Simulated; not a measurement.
# Li7, a composed functional: a self-consistent calculation at fixed positions

Program: an electronic-structure code (development build), plane waves with its own PAW datasets. The cell is a slab in vacuum. It was generated, and needn't be a real material.

## Input

Lengths are in Å, energies in eV and positions fractional. Keys for the starting density, mixing and convergence are left out.

```yaml
crystal:
  lattice:
    - [4.795953, 0.0, 0.0]
    - [2.416276, 4.106652, 0.0]
    - [0.0, 0.0, 17.130959]
  atoms:
    - { symbol: Li, position: [0.798703, 0.836156, 0.030682] }
    - { symbol: Li, position: [0.478791, 0.529884, 0.076739] }
    - { symbol: Li, position: [0.147856, 0.116502, 0.133634] }
    - { symbol: Li, position: [0.856944, 0.809137, 0.204915] }
    - { symbol: Li, position: [0.511788, 0.482972, 0.247317] }
    - { symbol: Li, position: [0.166761, 0.159911, 0.32674] }
    - { symbol: Li, position: [0.840886, 0.830548, 0.365733] }
kpoints:
  mp_grid: { grid: [4, 5, 1], shift: [0.0, 0.0, 0.0] }
magnetization:
  spin_polarized: false
scf:
  occupations: { method: fermi_dirac }
  lower_state_search: "off"
hamiltonian:
  pseudopotentials: { kind: paw }
  xc: { exchange: r2scan, correlation: pbe }
basis:
  ecutwfc: 500
```

## Result

- Free energy: -1434.7019 eV per cell, -204.9574 eV per atom (its zero depends on the PAW datasets)
- Energy extrapolated to zero smearing: -1434.6553 eV per cell
- Valence electrons: 21
- k-points at the start of the run: 11
- Spin: not polarised

Electrons near each atom are the smooth valence density's integral over a sphere (radii in Å: Li 1.40). The spheres may overlap, only waves up to 11 Å⁻¹ are summed, and the values aren't ionic charges.

| Atom | Electrons |
|---|---|
| Li 1 | 2.37 |
| Li 2 | 2.47 |
| Li 3 | 2.49 |
| Li 4 | 2.51 |
| Li 5 | 2.48 |
| Li 6 | 2.43 |
| Li 7 | 2.38 |

Long-wave Fourier components of the smooth valence density, as its integral over the cell times exp(-iG·r), in electrons:

| h k l | d, Å | Re | Im |
|---|---|---|---|
| 0 0 1 | 17.131 | 5.01 | -14.7 |
| 0 0 2 | 8.566 | -3.26 | -2.69 |
| 0 0 3 | 5.710 | 2.79 | -2.18 |
| 0 0 4 | 4.283 | -1.19 | -3.75 |
| 1 1 0 | 4.150 | -0.27 | 1.12 |
| 1 0 0 | 4.133 | 1.17 | 1.68 |
| 0 1 0 | 4.107 | 1.32 | 2.48 |
| 1 1 1 | 4.033 | 1.39 | 0.01 |
| 1 1 -1 | 4.033 | 0.88 | 0.20 |
| 1 0 1 | 4.018 | -0.67 | -0.35 |
| 1 0 -1 | 4.018 | -1.62 | 1.65 |
| 0 1 1 | 3.994 | 0.38 | 0.49 |
| 0 1 -1 | 3.994 | -1.56 | 2.03 |
| 1 1 2 | 3.734 | -1.38 | -1.38 |

This state isn't known to be the ground state.
